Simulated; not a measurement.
# Rh2F6, PBE: a self-consistent calculation at fixed positions

Program: an electronic-structure code (development build), plane waves with its own PAW datasets. The cell is a known structure type with other elements put in, then strained and with its atoms displaced. It was generated, and needn't be a real material.

## Input

Lengths are in Å, energies in eV and positions fractional. Keys for the starting density, mixing and convergence are left out.

```yaml
crystal:
  lattice:
    - [0.026138, -2.674953, 3.924196]
    - [2.134244, -1.559261, -3.904316]
    - [3.016323, 1.524976, 3.915762]
  atoms:
    - { symbol: Rh, position: [0.008234, 0.005443, 0.966661] }
    - { symbol: Rh, position: [0.581684, 0.514669, 0.467805] }
    - { symbol: F, position: [0.415955, 0.955984, 0.751717] }
    - { symbol: F, position: [0.060471, 0.237666, 0.755906] }
    - { symbol: F, position: [0.73976, 0.563742, 0.769255] }
    - { symbol: F, position: [0.602255, 0.107836, 0.2139] }
    - { symbol: F, position: [0.926757, 0.78402, 0.265926] }
    - { symbol: F, position: [0.28005, 0.460753, 0.292593] }
kpoints:
  mp_grid: { grid: [5, 5, 4], shift: [0.5, 0.0, 0.5] }
magnetization:
  spin_polarized: false
scf:
  occupations: { method: fermi_dirac }
  lower_state_search: "off"
hamiltonian:
  pseudopotentials: { kind: paw }
  xc: pbe
basis:
  ecutwfc: 420
```

## Result

- Free energy: -17647.5124 eV per cell, -2205.9390 eV per atom (its zero depends on the PAW datasets)
- Energy extrapolated to zero smearing: -17647.5082 eV per cell
- Valence electrons: 76
- k-points at the start of the run: 50
- Spin: not polarised

Electrons near each atom are the smooth valence density's integral over a sphere (radii in Å: Rh 1.40, F 0.96). The spheres may overlap, only waves up to 11 Å⁻¹ are summed, and the values aren't ionic charges.

| Atom | Electrons |
|---|---|
| Rh 1 | 17.45 |
| Rh 2 | 17.50 |
| F 3 | 6.79 |
| F 4 | 6.83 |
| F 5 | 6.78 |
| F 6 | 6.86 |
| F 7 | 6.88 |
| F 8 | 6.73 |

Long-wave Fourier components of the smooth valence density, as the integral over the cell of the density times exp(-iG·r), in electrons:

| h k l | d, Å | Re | Im |
|---|---|---|---|
| 0 0 1 | 4.374 | 0.15 | 0.46 |
| 1 0 0 | 3.930 | 1.07 | 6.54 |
| 1 -1 1 | 3.914 | -0.12 | 2.72 |
| 0 1 0 | 3.907 | 0.89 | -0.65 |
| 1 0 1 | 3.500 | 21.3 | 1.30 |
| 0 1 -1 | 3.478 | 21.6 | -7.70 |
| 1 -1 0 | 3.460 | 22.0 | -5.81 |
| 1 -1 2 | 2.569 | 16.8 | 9.03 |
| 1 0 -1 | 2.562 | 14.9 | -6.47 |
| 0 1 1 | 2.557 | 21.9 | 2.28 |
| 1 1 0 | 2.377 | 6.78 | -4.07 |
| 2 -1 1 | 2.374 | -1.22 | -4.49 |
| 1 -2 1 | 2.357 | 0.82 | -1.12 |
| 1 0 2 | 2.219 | 1.61 | 4.72 |

This state isn't known to be the ground state.
